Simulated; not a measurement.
# La2O2Te, revPBE: a self-consistent calculation at fixed positions

Program: an electronic-structure code (development build), plane waves with its own PAW datasets. The cell is a known structure type with other elements put in, then strained and with its atoms displaced. It was generated, and needn't be a real material.

## Input

Lengths are in Å, energies in eV and positions fractional. Keys for the starting density, mixing and convergence are left out.

```yaml
crystal:
  lattice:
    - [0.05627, 4.095757, 0.002831]
    - [4.302607, 0.05627, 0.077288]
    - [2.056939, 2.071527, -6.6287]
  atoms:
    - { symbol: La, position: [0.342792, 0.343817, 0.317497] }
    - { symbol: La, position: [0.670921, 0.654964, 0.678723] }
    - { symbol: O, position: [0.26358, 0.745077, 0.495483] }
    - { symbol: O, position: [0.745016, 0.248935, 0.496735] }
    - { symbol: Te, position: [0.993004, 0.021951, 0.999149] }
kpoints:
  mp_grid: { grid: [5, 4, 3], shift: [0.0, 0.0, 0.0] }
magnetization:
  spin_polarized: false
scf:
  occupations: { method: gaussian, width: 0.0141 }
  lower_state_search: "off"
hamiltonian:
  pseudopotentials: { kind: paw }
  xc: revpbe
basis:
  ecutwfc: 420
```

## Result

- Free energy: -20647.4620 eV per cell, -4129.4924 eV per atom (its zero depends on the PAW datasets)
- Energy extrapolated to zero smearing: -20647.4620 eV per cell
- Valence electrons: 50
- k-points at the start of the run: 31
- Spin: not polarised

Electrons near each atom are the smooth valence density's integral over a sphere (radii in Å: La 1.40, O 0.95, Te 1.40). The spheres may overlap, only waves up to 11 Å⁻¹ are summed, and the values aren't ionic charges.

| Atom | Electrons |
|---|---|
| La 1 | 8.23 |
| La 2 | 8.20 |
| O 3 | 5.68 |
| O 4 | 5.68 |
| Te 5 | 14.17 |

Long-wave Fourier components of the smooth valence density, as the integral over the cell of the density times exp(-iG·r), in electrons:

| h k l | d, Å | Re | Im |
|---|---|---|---|
| 0 0 1 | 6.665 | -4.57 | -0.30 |
| 0 1 0 | 4.136 | 4.87 | -1.70 |
| 0 1 1 | 4.049 | 5.70 | -1.66 |
| 1 0 0 | 3.915 | 5.01 | 0.78 |
| 1 0 1 | 3.913 | 5.64 | 0.78 |
| 0 0 2 | 3.333 | 13.9 | 0.45 |
| 0 1 -1 | 3.147 | 18.5 | -1.48 |
| 0 1 2 | 3.035 | 17.5 | -0.99 |
| 1 0 -1 | 3.012 | 18.1 | -0.11 |
| 1 0 2 | 3.010 | 17.0 | 0.36 |
| 1 1 1 | 3.006 | 8.28 | -1.20 |
| 1 -1 0 | 2.926 | 7.75 | 1.71 |
| 1 1 0 | 2.767 | 14.3 | -0.76 |
| 1 1 2 | 2.714 | 14.1 | -0.31 |

This state isn't known to be the ground state.
